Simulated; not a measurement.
# Li4Sn2Au2, PBE: a self-consistent calculation at fixed positions

Program: an electronic-structure code (development build), plane waves with its own PAW datasets. The cell is a crystal's, with a point defect. It was generated, and needn't be a real material.

## Input

Lengths are in Å, energies in eV and positions fractional. Keys for the starting density, mixing and convergence are left out.

```yaml
crystal:
  lattice:
    - [-3.201005, 6.202421, 3.165525]
    - [3.311261, -0.053104, 3.381988]
    - [3.263178, 3.134807, -0.005021]
  atoms:
    - { symbol: Li, position: [0.00942, 0.035111, 0.950967] }
    - { symbol: Sn, position: [0.504278, 0.488264, 0.054806] }
    - { symbol: Li, position: [0.287798, 0.742379, 0.458887] }
    - { symbol: Li, position: [0.745353, 0.360536, 0.448158] }
    - { symbol: Sn, position: [0.19411, 0.367058, 0.249201] }
    - { symbol: Li, position: [0.628538, 0.854712, 0.223416] }
    - { symbol: Au, position: [0.363367, 0.174221, 0.730298] }
    - { symbol: Au, position: [0.882065, 0.560006, 0.808712] }
kpoints:
  mp_grid: { grid: [3, 5, 5], shift: [0.5, 0.0, 0.0] }
magnetization:
  spin_polarized: false
scf:
  occupations: { method: fermi_dirac }
  lower_state_search: "off"
hamiltonian:
  pseudopotentials: { kind: paw }
  xc: pbe
basis:
  ecutwfc: 420
```

## Result

- Free energy: -39165.0262 eV per cell, -4895.6283 eV per atom (its zero depends on the PAW datasets)
- Energy extrapolated to zero smearing: -39164.9808 eV per cell
- Valence electrons: 78
- k-points at the start of the run: 38
- Spin: not polarised

Electrons near each atom are the smooth valence density's integral over a sphere (radii in Å: Li 1.40, Sn 1.40, Au 1.40). The spheres may overlap, only waves up to 11 Å⁻¹ are summed, and the values aren't ionic charges.

| Atom | Electrons |
|---|---|
| Li 1 | 2.89 |
| Sn 2 | 12.76 |
| Li 3 | 3.04 |
| Li 4 | 2.89 |
| Sn 5 | 12.64 |
| Li 6 | 2.79 |
| Au 7 | 18.06 |
| Au 8 | 17.83 |

Long-wave Fourier components of the smooth valence density, as the integral over the cell of the density times exp(-iG·r), in electrons:

| h k l | d, Å | Re | Im |
|---|---|---|---|
| 1 0 0 | 7.307 | -6.54 | -11.0 |
| 0 1 0 | 4.057 | -21.8 | -14.0 |
| 0 1 1 | 3.946 | -9.48 | 6.04 |
| 1 0 1 | 3.837 | -7.74 | 7.81 |
| 1 -1 0 | 3.816 | 12.1 | -16.2 |
| 0 0 1 | 3.746 | 10.8 | 11.1 |
| 1 1 1 | 3.734 | 8.60 | -18.9 |
| 2 0 0 | 3.653 | -0.44 | 18.8 |
| 1 1 0 | 3.328 | -20.2 | -0.22 |
| 1 -1 -1 | 3.259 | -20.3 | 4.13 |
| 2 0 1 | 3.130 | -16.7 | 5.70 |
| 1 0 -1 | 2.988 | 3.10 | 1.88 |
| 2 -1 0 | 2.961 | -5.17 | -8.05 |
| 2 1 1 | 2.927 | 1.02 | 0.67 |

This state isn't known to be the ground state.
